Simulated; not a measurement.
# Pb2CoTeO6, PBE: a self-consistent calculation at fixed positions

Program: an electronic-structure code (development build), plane waves with its own PAW datasets. The cell matches entry 2002812 of the Crystallography Open Database, at 0.981 times its volume per atom.

## Input

Lengths are in Å, energies in eV and positions fractional. Keys for the starting density, mixing and convergence are left out.

```yaml
crystal:
  lattice:
    - [-2.81203, 2.81203, 3.975617]
    - [2.81203, -2.81203, 3.975617]
    - [2.81203, 2.81203, -3.975617]
  atoms:
    - { symbol: Pb, position: [0.25, 0.75, 0.5] }
    - { symbol: Pb, position: [0.75, 0.25, 0.5] }
    - { symbol: Co, position: [0.0, 0.0, 0.0] }
    - { symbol: Te, position: [0.5, 0.5, 0.0] }
    - { symbol: O, position: [0.26145, 0.26145, 0.5229] }
    - { symbol: O, position: [0.26145, 0.73855, 0.0] }
    - { symbol: O, position: [0.73855, 0.73855, 0.4771] }
    - { symbol: O, position: [0.73855, 0.26145, 0.0] }
    - { symbol: O, position: [0.2596, 0.2596, 0.0] }
    - { symbol: O, position: [0.7404, 0.7404, 0.0] }
kpoints:
  mp_grid: { grid: [4, 4, 5], shift: [0.5, 0.5, 0.5] }
magnetization:
  spin_polarized: false
scf:
  occupations: { method: fermi_dirac }
  lower_state_search: "off"
hamiltonian:
  pseudopotentials: { kind: paw }
  xc: pbe
basis:
  ecutwfc: 420
```

## Result

- Free energy: -39317.0606 eV per cell, -3931.7061 eV per atom (its zero depends on the PAW datasets)
- Energy extrapolated to zero smearing: -39317.0002 eV per cell
- Valence electrons: 97
- k-points at the start of the run: 26
- Spin: not polarised

Electrons near each atom are the smooth valence density's integral over a sphere (radii in Å: Pb 1.40, Co 1.39, Te 1.40, O 0.95). The spheres may overlap, only waves up to 11 Å⁻¹ are summed, and the values aren't ionic charges.

| Atom | Electrons |
|---|---|
| Pb 1 | 11.76 |
| Pb 2 | 11.76 |
| Co 3 | 16.58 |
| Te 4 | 15.61 |
| O 5 | 5.74 |
| O 6 | 5.74 |
| O 7 | 5.74 |
| O 8 | 5.74 |
| O 9 | 5.73 |
| O 10 | 5.73 |

Long-wave Fourier components of the smooth valence density, as its integral over the cell times exp(-iG·r), in electrons:

| h k l | d, Å | Re | Im |
|---|---|---|---|
| 0 1 0 | 4.592 | 0.38 | 0.00 |
| 0 1 -1 | 4.592 | 0.38 | 0.00 |
| 1 0 0 | 4.592 | 0.38 | 0.00 |
| 1 0 -1 | 4.592 | 0.38 | 0.00 |
| 0 0 1 | 3.977 | 16.7 | 0.00 |
| 1 -1 0 | 3.977 | 16.7 | 0.00 |
| 1 1 -1 | 3.976 | 16.7 | 0.00 |
| 1 -1 1 | 2.812 | 26.2 | 0.00 |
| 1 -1 -1 | 2.812 | 26.2 | 0.00 |
| 0 2 -1 | 2.812 | 26.1 | 0.00 |
| 1 1 0 | 2.812 | 26.1 | 0.00 |
| 1 1 -2 | 2.812 | 26.1 | 0.00 |
| 2 0 -1 | 2.812 | 26.1 | 0.00 |
| 0 1 1 | 2.398 | 4.18 | 0.00 |

This state isn't known to be the ground state.
